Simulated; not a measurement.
# Ce2Ir6Si4, PBE: a self-consistent calculation at fixed positions

Program: an electronic-structure code (development build), plane waves with its own PAW datasets. The cell is strained, with displaced atoms. It was generated, and needn't be a real material.

## Input

Lengths are in Å, energies in eV and positions fractional. Keys for the starting density, mixing and convergence are left out.

```yaml
crystal:
  lattice:
    - [0.034371, -0.0454, 5.463805]
    - [3.557781, -4.791202, 2.793399]
    - [3.484364, 4.762395, -2.749322]
  atoms:
    - { symbol: Ce, position: [0.96132, 0.733625, 0.231025] }
    - { symbol: Ce, position: [0.057292, 0.273856, 0.76157] }
    - { symbol: Ir, position: [0.010426, 0.254664, 0.314114] }
    - { symbol: Ir, position: [0.532382, 0.224063, 0.26078] }
    - { symbol: Ir, position: [0.014067, 0.695012, 0.707344] }
    - { symbol: Ir, position: [0.527963, 0.772192, 0.810085] }
    - { symbol: Ir, position: [0.512724, 0.006211, 0.506703] }
    - { symbol: Ir, position: [0.515217, 0.488456, 0.001405] }
    - { symbol: Si, position: [0.320182, 0.887291, 0.077569] }
    - { symbol: Si, position: [0.570447, 0.580167, 0.393419] }
    - { symbol: Si, position: [0.719002, 0.092029, 0.91843] }
    - { symbol: Si, position: [0.412385, 0.40387, 0.587962] }
kpoints:
  mp_grid: { grid: [4, 3, 3], shift: [0.5, 0.5, 0.0] }
magnetization:
  spin_polarized: false
scf:
  occupations: { method: fermi_dirac }
  lower_state_search: "off"
hamiltonian:
  pseudopotentials: { kind: paw }
  xc: pbe
basis:
  ecutwfc: 420
```

## Result

- Free energy: -87313.7757 eV per cell, -7276.1480 eV per atom (its zero depends on the PAW datasets)
- Energy extrapolated to zero smearing: -87313.6101 eV per cell
- Valence electrons: 142
- k-points at the start of the run: 18
- Spin: not polarised

Electrons near each atom are the smooth valence density's integral over a sphere (radii in Å: Ce 1.40, Ir 1.40, Si 1.40). The spheres may overlap, only waves up to 11 Å⁻¹ are summed, and the values aren't ionic charges.

| Atom | Electrons |
|---|---|
| Ce 1 | 9.50 |
| Ce 2 | 9.53 |
| Ir 3 | 16.39 |
| Ir 4 | 16.63 |
| Ir 5 | 16.32 |
| Ir 6 | 16.49 |
| Ir 7 | 16.51 |
| Ir 8 | 16.68 |
| Si 9 | 4.52 |
| Si 10 | 4.47 |
| Si 11 | 4.30 |
| Si 12 | 4.83 |

Long-wave Fourier components of the smooth valence density, as its integral over the cell times exp(-iG·r), in electrons:

| h k l | d, Å | Re | Im |
|---|---|---|---|
| 0 1 0 | 5.680 | -3.50 | -2.31 |
| 0 0 1 | 5.637 | -3.14 | -0.02 |
| 1 1 -1 | 4.771 | 15.6 | 2.88 |
| 0 1 -1 | 4.753 | 13.6 | 12.1 |
| 1 0 0 | 4.703 | -17.2 | 4.47 |
| 1 1 0 | 4.343 | -10.5 | 2.18 |
| 1 0 -1 | 4.290 | -13.5 | 0.70 |
| 0 1 1 | 3.521 | -46.2 | 3.68 |
| 1 2 -1 | 3.235 | 2.21 | -3.00 |
| 1 1 -2 | 3.198 | -10.1 | -3.34 |
| 1 0 1 | 3.178 | -4.79 | 2.36 |
| 1 -1 0 | 3.172 | -5.28 | 0.68 |
| 0 2 -1 | 2.899 | 3.10 | 2.11 |
| 0 1 -2 | 2.881 | -6.02 | -1.67 |

This state isn't known to be the ground state.
